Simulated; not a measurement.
# CuC2N2S2, PBE +U: a self-consistent calculation at fixed positions

Program: an electronic-structure code (development build), plane waves with its own PAW datasets. The cell is a known structure type with other elements put in, at an estimated volume. It was generated, and needn't be a real material.

## Input

Lengths are in Å, energies in eV and positions fractional. Keys for the starting density, mixing and convergence are left out.

```yaml
crystal:
  lattice:
    - [0.0, 3.769632, 0.0]
    - [5.361371, -1.884816, 0.0]
    - [1.705464, 0.0, -6.002192]
  atoms:
    - { symbol: Cu, position: [0.0, 0.0, 0.0], spin: 1.0 }
    - { symbol: C, position: [0.76443, 0.52886, 0.78138], spin: 0.0 }
    - { symbol: C, position: [0.23557, 0.47114, 0.21862], spin: 0.0 }
    - { symbol: "N", position: [0.86195, 0.7239, 0.82706], spin: 0.0 }
    - { symbol: "N", position: [0.13805, 0.2761, 0.17294], spin: 0.0 }
    - { symbol: S, position: [0.61852, 0.23704, 0.73194], spin: 0.0 }
    - { symbol: S, position: [0.38148, 0.76296, 0.26806], spin: 0.0 }
kpoints:
  mp_grid: { grid: [5, 4, 3], shift: [0.0, 0.5, 0.0] }
magnetization:
  spin_polarized: true
scf:
  occupations: { method: cold, width: 0.2515 }
hamiltonian:
  pseudopotentials: { kind: paw }
  xc: pbe
  hubbard:
    projectors: all-electron-ortho-atomic
    sites:
      - { species: Cu, l: d, u_eff: 2.59 }
      - { species: S, l: p, u_eff: 0.0 }
    v: [{ species: [Cu, S], l: [d, p], v: 0.79, r_cut: 3.13 }]
basis:
  ecutwfc: 420
```

## Result

- Free energy: -9696.3270 eV per cell, -1385.1896 eV per atom (its zero depends on the PAW datasets)
- Energy extrapolated to zero smearing: -9696.3324 eV per cell
- Valence electrons: 49
- k-points at the start of the run: 30
- Spin: collinear
- Total spin moment of the cell: about 1.0 μB

Electrons near each atom are the smooth valence density's integral over a sphere (radii in Å: Cu 1.40, C 1.06, N 1.02, S 1.32). The spheres may overlap, only waves up to 11 Å⁻¹ are summed, and the values aren't ionic charges. The spin moments are the program's own, from other spheres that don't overlap.

| Atom | Electrons | Spin moment, μB |
|---|---|---|
| Cu 1 | 18.40 | 0.47 |
| C 2 | 4.85 | 0.00 |
| C 3 | 4.85 | 0.00 |
| N 4 | 5.34 | 0.04 |
| N 5 | 5.34 | 0.04 |
| S 6 | 5.56 | 0.07 |
| S 7 | 5.56 | 0.07 |

Long-wave Fourier components of the smooth valence density, as the integral over the cell of the density times exp(-iG·r), in electrons:

| h k l | d, Å | Re | Im |
|---|---|---|---|
| 0 0 1 | 6.002 | 21.9 | 0.00 |
| 0 1 0 | 5.157 | 10.1 | 0.00 |
| 0 1 1 | 4.579 | 14.5 | 0.00 |
| 1 0 0 | 3.541 | 16.1 | 0.00 |
| 1 -1 0 | 3.541 | 16.1 | 0.00 |
| 0 1 -1 | 3.471 | 14.8 | 0.00 |
| 1 0 1 | 3.183 | 4.35 | 0.00 |
| 1 -1 -1 | 3.183 | 4.34 | 0.00 |
| 0 0 2 | 3.001 | 1.72 | 0.00 |
| 0 1 2 | 2.971 | 11.8 | 0.00 |
| 1 0 -1 | 2.932 | 28.7 | 0.00 |
| 1 -1 1 | 2.932 | 28.7 | 0.00 |
| 0 2 1 | 2.646 | 16.0 | 0.00 |
| 0 2 0 | 2.579 | 7.35 | 0.00 |

This state isn't known to be the ground state.
